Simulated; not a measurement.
# Li2Ta2O5, a composed functional: a self-consistent calculation at fixed positions

Program: an electronic-structure code (development build), plane waves with its own PAW datasets. The cell is a crystal's, with a point defect. It was generated, and needn't be a real material.

## Input

Lengths are in Å, energies in eV and positions fractional. Keys for the starting density, mixing and convergence are left out.

```yaml
crystal:
  lattice:
    - [5.320436, -0.05417, -0.004832]
    - [-2.707131, 4.642113, 0.020668]
    - [0.026969, -3.057895, 4.670356]
  atoms:
    - { symbol: Li, position: [0.276637, 0.562764, 0.85675] }
    - { symbol: Li, position: [0.782778, 0.569978, 0.373832] }
    - { symbol: Ta, position: [0.014538, 0.011215, 0.00386] }
    - { symbol: Ta, position: [0.516808, 0.004959, 0.525551] }
    - { symbol: O, position: [0.107163, 0.487519, 0.197887] }
    - { symbol: O, position: [0.728141, 0.833299, 0.223315] }
    - { symbol: O, position: [0.357825, 0.097636, 0.221206] }
    - { symbol: O, position: [0.245452, 0.096775, 0.73028] }
    - { symbol: O, position: [0.645011, 0.870196, 0.721677] }
kpoints:
  mp_grid: { grid: [4, 5, 4], shift: [0.5, 0.5, 0.0] }
magnetization:
  spin_polarized: false
scf:
  occupations: { method: fermi_dirac }
  lower_state_search: "off"
hamiltonian:
  pseudopotentials: { kind: paw }
  xc: { exchange: { b88: 0.72, slater: 0.28 }, correlation: pbe }
basis:
  ecutwfc: 420
```

## Result

- Free energy: -22956.6446 eV per cell, -2550.7383 eV per atom (its zero depends on the PAW datasets)
- Energy extrapolated to zero smearing: -22956.6314 eV per cell
- Valence electrons: 62
- k-points at the start of the run: 40
- Spin: not polarised

Electrons near each atom are the smooth valence density's integral over a sphere (radii in Å: Li 1.40, Ta 1.40, O 0.95). The spheres may overlap, only waves up to 11 Å⁻¹ are summed, and the values aren't ionic charges.

| Atom | Electrons |
|---|---|
| Li 1 | 2.76 |
| Li 2 | 3.04 |
| Ta 3 | 11.50 |
| Ta 4 | 11.43 |
| O 5 | 5.65 |
| O 6 | 5.66 |
| O 7 | 5.70 |
| O 8 | 5.74 |
| O 9 | 5.78 |

Long-wave Fourier components of the smooth valence density, as its integral over the cell times exp(-iG·r), in electrons:

| h k l | d, Å | Re | Im |
|---|---|---|---|
| 0 0 1 | 4.682 | 1.88 | -3.67 |
| 1 -1 0 | 4.421 | 3.93 | 2.91 |
| 0 1 -1 | 4.373 | -1.77 | -7.65 |
| 1 0 0 | 4.348 | -2.81 | -3.04 |
| 0 1 0 | 3.871 | 21.5 | 2.74 |
| 1 -1 1 | 3.867 | 11.8 | 3.66 |
| 1 0 -1 | 3.825 | 14.5 | -0.45 |
| 1 -1 -1 | 2.810 | 12.4 | 0.76 |
| 1 0 1 | 2.788 | 13.7 | -8.32 |
| 0 1 -2 | 2.784 | 4.69 | 4.32 |
| 1 -2 1 | 2.687 | 6.35 | -4.72 |
| 2 -1 0 | 2.660 | 1.03 | 3.61 |
| 1 1 -1 | 2.640 | 7.21 | -3.54 |
| 0 1 1 | 2.408 | -0.76 | 4.25 |

This state isn't known to be the ground state.
